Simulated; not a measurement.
# SnMnF6, PBE with spin-orbit coupling: a self-consistent calculation at fixed positions

Program: an electronic-structure code (development build), plane waves with its own PAW datasets. The cell matches entry 1537431 of the Crystallography Open Database, at 0.994 times its volume per atom.

## Input

Lengths are in Å, energies in eV and positions fractional. Keys for the starting density, mixing and convergence are left out.

```yaml
crystal:
  lattice:
    - [2.699138, 4.675036, 0.0]
    - [-2.699138, 4.675036, 0.0]
    - [0.0, -3.116691, 4.701788]
  atoms:
    - { symbol: Sn, position: [0.0, 0.0, 0.0] }
    - { symbol: Mn, position: [0.5, 0.5, 0.5] }
    - { symbol: F, position: [0.421, 0.809, 0.249] }
    - { symbol: F, position: [0.019, 0.421, 0.249] }
    - { symbol: F, position: [0.809, 0.019, 0.249] }
    - { symbol: F, position: [0.579, 0.191, 0.751] }
    - { symbol: F, position: [0.981, 0.579, 0.751] }
    - { symbol: F, position: [0.191, 0.981, 0.751] }
kpoints:
  mp_grid: { grid: [4, 4, 4], shift: [0.0, 0.0, 0.5] }
magnetization:
  noncollinear: true
  spin_orbit: true
scf:
  occupations: { method: methfessel_paxton, width: 0.1093 }
hamiltonian:
  pseudopotentials: { kind: paw_fr }
  xc: pbe
basis:
  ecutwfc: 420
```

## Result

- Free energy: -14772.2574 eV per cell, -1846.5322 eV per atom (its zero depends on the PAW datasets)
- Energy extrapolated to zero smearing: -14772.2518 eV per cell
- Valence electrons: 71
- k-points at the start of the run: 12
- Spin: spinor wavefunctions, with every site's spin moment under 0.01 μB

Electrons near each atom are the smooth valence density's integral over a sphere (radii in Å: Sn 1.40, Mn 1.40, F 0.96). The spheres may overlap, only waves up to 11 Å⁻¹ are summed, and the values aren't ionic charges.

| Atom | Electrons |
|---|---|
| Sn 1 | 12.48 |
| Mn 2 | 13.44 |
| F 3 | 6.66 |
| F 4 | 6.66 |
| F 5 | 6.66 |
| F 6 | 6.66 |
| F 7 | 6.66 |
| F 8 | 6.66 |

Long-wave Fourier components of the smooth valence density, as its integral over the cell times exp(-iG·r), in electrons:

| h k l | d, Å | Re | Im |
|---|---|---|---|
| 0 0 1 | 4.702 | -1.61 | 0.00 |
| 1 0 0 | 4.438 | 4.10 | 0.00 |
| 0 1 0 | 4.438 | 4.10 | 0.00 |
| 1 1 -1 | 4.438 | 4.10 | 0.00 |
| 1 0 -1 | 3.897 | 16.9 | 0.00 |
| 0 1 -1 | 3.897 | 16.9 | 0.00 |
| 1 1 0 | 3.897 | 16.9 | 0.00 |
| 0 1 1 | 2.815 | 21.0 | 0.00 |
| 1 0 1 | 2.815 | 21.0 | 0.00 |
| 1 1 -2 | 2.815 | 21.0 | 0.00 |
| 1 -1 0 | 2.699 | 3.35 | 0.00 |
| 2 1 -1 | 2.699 | 3.35 | 0.00 |
| 1 2 -1 | 2.699 | 3.35 | 0.00 |
| 0 1 -2 | 2.415 | -6.93 | 0.00 |

A later search on this cell and these settings reached a state 549 meV per atom lower, so the state above isn't the ground state.
